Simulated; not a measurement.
# Ba2F12Cr2, PBE: a self-consistent calculation at fixed positions

Program: an electronic-structure code (development build), plane waves with its own PAW datasets. The cell is strained, with displaced atoms. It was generated, and needn't be a real material.

## Input

Lengths are in Å, energies in eV and positions fractional. Keys for the starting density, mixing and convergence are left out.

```yaml
crystal:
  lattice:
    - [3.691824, 2.122634, 2.388162]
    - [-3.706883, -2.093472, 4.773586]
    - [3.687239, -6.322103, -0.033663]
  atoms:
    - { symbol: Ba, position: [0.499064, 0.496766, 0.004002] }
    - { symbol: Ba, position: [0.514248, 0.002046, 0.516381] }
    - { symbol: F, position: [0.277778, 0.077305, 0.178463] }
    - { symbol: F, position: [0.278436, 0.569854, 0.67356] }
    - { symbol: F, position: [0.282515, 0.578947, 0.288515] }
    - { symbol: F, position: [0.261094, 0.08599, 0.799831] }
    - { symbol: F, position: [0.922058, 0.255406, 0.000707] }
    - { symbol: F, position: [0.87245, 0.781574, 0.479904] }
    - { symbol: F, position: [0.738217, 0.41833, 0.306305] }
    - { symbol: F, position: [0.749315, 0.922223, 0.828293] }
    - { symbol: F, position: [0.078468, 0.736748, 0.991419] }
    - { symbol: F, position: [0.079605, 0.227504, 0.507921] }
    - { symbol: F, position: [0.737425, 0.919001, 0.178367] }
    - { symbol: F, position: [0.723218, 0.418115, 0.679701] }
    - { symbol: Cr, position: [0.006194, 0.008226, 0.987942] }
    - { symbol: Cr, position: [0.00581, 0.488819, 0.500115] }
kpoints:
  mp_grid: { grid: [4, 3, 3], shift: [0.5, 0.5, 0.0] }
magnetization:
  spin_polarized: false
scf:
  occupations: { method: fermi_dirac }
  lower_state_search: "off"
hamiltonian:
  pseudopotentials: { kind: paw }
  xc: pbe
basis:
  ecutwfc: 420
```

## Result

- Free energy: -28367.6243 eV per cell, -1772.9765 eV per atom (its zero depends on the PAW datasets)
- Energy extrapolated to zero smearing: -28367.2671 eV per cell
- Valence electrons: 132
- k-points at the start of the run: 18
- Spin: not polarised

Electrons near each atom are the smooth valence density's integral over a sphere (radii in Å: Ba 1.40, F 0.96, Cr 1.40). The spheres may overlap, only waves up to 11 Å⁻¹ are summed, and the values aren't ionic charges.

| Atom | Electrons |
|---|---|
| Ba 1 | 7.34 |
| Ba 2 | 7.34 |
| F 3 | 6.68 |
| F 4 | 6.70 |
| F 5 | 6.67 |
| F 6 | 6.72 |
| F 7 | 6.75 |
| F 8 | 6.67 |
| F 9 | 6.68 |
| F 10 | 6.76 |
| F 11 | 6.70 |
| F 12 | 6.71 |
| F 13 | 6.67 |
| F 14 | 6.69 |
| Cr 15 | 15.53 |
| Cr 16 | 14.33 |

Long-wave Fourier components of the smooth valence density, as its integral over the cell times exp(-iG·r), in electrons:

| h k l | d, Å | Re | Im |
|---|---|---|---|
| 0 0 1 | 7.318 | 1.17 | 0.67 |
| 0 1 0 | 6.245 | 1.28 | -2.43 |
| 0 1 -1 | 4.780 | 23.2 | -0.93 |
| 1 0 0 | 4.768 | 25.7 | 1.41 |
| 0 1 1 | 4.722 | 27.0 | 3.18 |
| 1 -1 0 | 4.258 | 4.68 | 3.52 |
| 1 0 1 | 3.996 | 2.79 | -0.37 |
| 1 0 -1 | 3.994 | 0.54 | -2.60 |
| 1 -1 1 | 3.694 | 22.0 | -0.29 |
| 1 -1 -1 | 3.666 | 21.3 | -3.33 |
| 0 0 2 | 3.659 | 20.3 | -1.94 |
| 1 1 0 | 3.448 | 0.64 | -0.70 |
| 0 1 -2 | 3.174 | 4.96 | -3.15 |
| 0 1 2 | 3.140 | -0.17 | 2.09 |

This state isn't known to be the ground state.
